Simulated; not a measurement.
# Pb6Sc2, a composed functional: a self-consistent calculation at fixed positions

Program: an electronic-structure code (development build), plane waves with its own PAW datasets. The cell is a known structure type with other elements put in, then strained and with its atoms displaced. It was generated, and needn't be a real material.

## Input

Lengths are in Å, energies in eV and positions fractional. Keys for the starting density, mixing and convergence are left out.

```yaml
crystal:
  lattice:
    - [6.628296, 0.058328, -0.029369]
    - [-3.263635, 5.723492, -0.006945]
    - [-0.021959, -0.018674, 5.064357]
  atoms:
    - { symbol: Pb, position: [0.814784, 0.650064, 0.263707] }
    - { symbol: Pb, position: [0.174687, 0.836261, 0.722282] }
    - { symbol: Pb, position: [0.326927, 0.183956, 0.246943] }
    - { symbol: Pb, position: [0.180935, 0.33725, 0.751672] }
    - { symbol: Pb, position: [0.835774, 0.169019, 0.247411] }
    - { symbol: Pb, position: [0.69084, 0.86739, 0.749663] }
    - { symbol: Sc, position: [0.341861, 0.681244, 0.239982] }
    - { symbol: Sc, position: [0.665944, 0.322012, 0.742013] }
kpoints:
  mp_grid: { grid: [2, 2, 2], shift: [0, 0, 0] }
magnetization:
  spin_polarized: false
scf:
  occupations: { method: methfessel_paxton, width: 0.1282 }
hamiltonian:
  pseudopotentials: { kind: paw }
  xc: { exchange: pbesol, correlation: pbesol, exx: { coeff: 0.428 } }
basis:
  ecutwfc: 420
```

## Result

The hybrid ran on the mesh above. Its free energy and density were then corrected to a 3×3×4 mesh, by adding the change that a PBEsol run showed between the two meshes.

- Free energy: -75215.2272 eV per cell, -9401.9034 eV per atom (its zero depends on the PAW datasets)
- Valence electrons: 106
- k-points at the start of the run: 8
- Spin: not polarised

Electrons near each atom are the smooth valence density's integral over a sphere (radii in Å: Pb 1.40, Sc 1.40). The spheres may overlap, only waves up to 11 Å⁻¹ are summed, and the values aren't ionic charges.

| Atom | Electrons |
|---|---|
| Pb 1 | 12.15 |
| Pb 2 | 12.14 |
| Pb 3 | 12.18 |
| Pb 4 | 12.17 |
| Pb 5 | 12.17 |
| Pb 6 | 12.16 |
| Sc 7 | 9.30 |
| Sc 8 | 9.34 |

Long-wave Fourier components of the smooth valence density, as its integral over the cell times exp(-iG·r), in electrons:

| h k l | d, Å | Re | Im |
|---|---|---|---|
| 1 0 0 | 5.787 | 1.53 | 0.53 |
| 0 1 0 | 5.752 | 3.43 | -2.64 |
| 1 -1 0 | 5.699 | 2.88 | 1.28 |
| 0 0 1 | 5.064 | -2.25 | -0.13 |
| 1 0 -1 | 3.832 | -4.69 | -1.04 |
| 0 1 -1 | 3.815 | 2.25 | -4.78 |
| 1 -1 -1 | 3.793 | 3.57 | 4.40 |
| 1 0 1 | 3.790 | 2.54 | 0.71 |
| 0 1 1 | 3.787 | -2.84 | 1.50 |
| 1 -1 1 | 3.779 | -2.60 | 1.19 |
| 1 1 0 | 3.345 | -2.59 | 1.40 |
| 2 -1 0 | 3.314 | -3.24 | -0.74 |
| 1 -2 0 | 3.294 | -3.87 | 5.30 |
| 2 0 0 | 2.893 | -31.9 | 1.53 |

This state isn't known to be the ground state.
